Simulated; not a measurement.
# Ni2B2, a composed functional: a self-consistent calculation at fixed positions

Program: an electronic-structure code (development build), plane waves with its own PAW datasets. The cell is strained, with displaced atoms. It was generated, and needn't be a real material.

## Input

Lengths are in Å, energies in eV and positions fractional. Keys for the starting density, mixing and convergence are left out.

```yaml
crystal:
  lattice:
    - [2.958279, 0.004638, 0.001234]
    - [1.473275, -3.738213, -0.000697]
    - [-0.001252, -0.001054, -2.995863]
  atoms:
    - { symbol: Ni, position: [0.12789, 0.674895, 0.778508] }
    - { symbol: Ni, position: [0.796923, 0.291163, 0.236882] }
    - { symbol: B, position: [0.441208, 0.166844, 0.719779] }
    - { symbol: B, position: [0.568731, 0.913207, 0.226277] }
kpoints:
  mp_grid: { grid: [4, 3, 4], shift: [0, 0, 0] }
magnetization:
  spin_polarized: false
scf:
  occupations: { method: fermi_dirac }
hamiltonian:
  pseudopotentials: { kind: paw }
  xc: { preset: r2scan0, exx: 0.302 }
basis:
  ecutwfc: 500
```

## Result

The hybrid ran on the mesh above. Its free energy and density were then corrected to a 6×5×6 mesh, by adding the change that an r2SCAN run showed between the two meshes.

- Free energy: -11996.2557 eV per cell, -2999.0639 eV per atom (its zero depends on the PAW datasets)
- Valence electrons: 42
- k-points at the start of the run: 26
- Spin: not polarised

Electrons near each atom are the smooth valence density's integral over a sphere (radii in Å: Ni 1.38, B 1.15). The spheres may overlap, only waves up to 11 Å⁻¹ are summed, and the values aren't ionic charges.

| Atom | Electrons |
|---|---|
| Ni 1 | 18.28 |
| Ni 2 | 18.60 |
| B 3 | 3.38 |
| B 4 | 3.27 |

Long-wave Fourier components of the smooth valence density, as the integral over the cell of the density times exp(-iG·r), in electrons:

| h k l | d, Å | Re | Im |
|---|---|---|---|
| 0 1 0 | 3.740 | -8.22 | -1.78 |
| 0 0 1 | 2.996 | 3.52 | -0.16 |
| 1 0 0 | 2.754 | 10.7 | 3.20 |
| 1 1 0 | 2.748 | 13.3 | 6.21 |
| 0 1 1 | 2.339 | -21.9 | -1.47 |
| 0 1 -1 | 2.337 | 19.5 | 3.79 |
| 1 0 -1 | 2.029 | -16.5 | -4.63 |
| 1 0 1 | 2.026 | 19.7 | 3.70 |
| 1 1 -1 | 2.026 | 17.1 | 6.82 |
| 1 1 1 | 2.025 | -14.4 | -4.27 |
| 1 -1 0 | 1.910 | -20.1 | -2.66 |
| 1 2 0 | 1.904 | -17.5 | -8.20 |
| 0 2 0 | 1.870 | -14.4 | -3.20 |
| 1 -1 -1 | 1.611 | -5.09 | -0.87 |

This state isn't known to be the ground state. Spin polarisation was switched off, and a magnetic state may lie much lower.
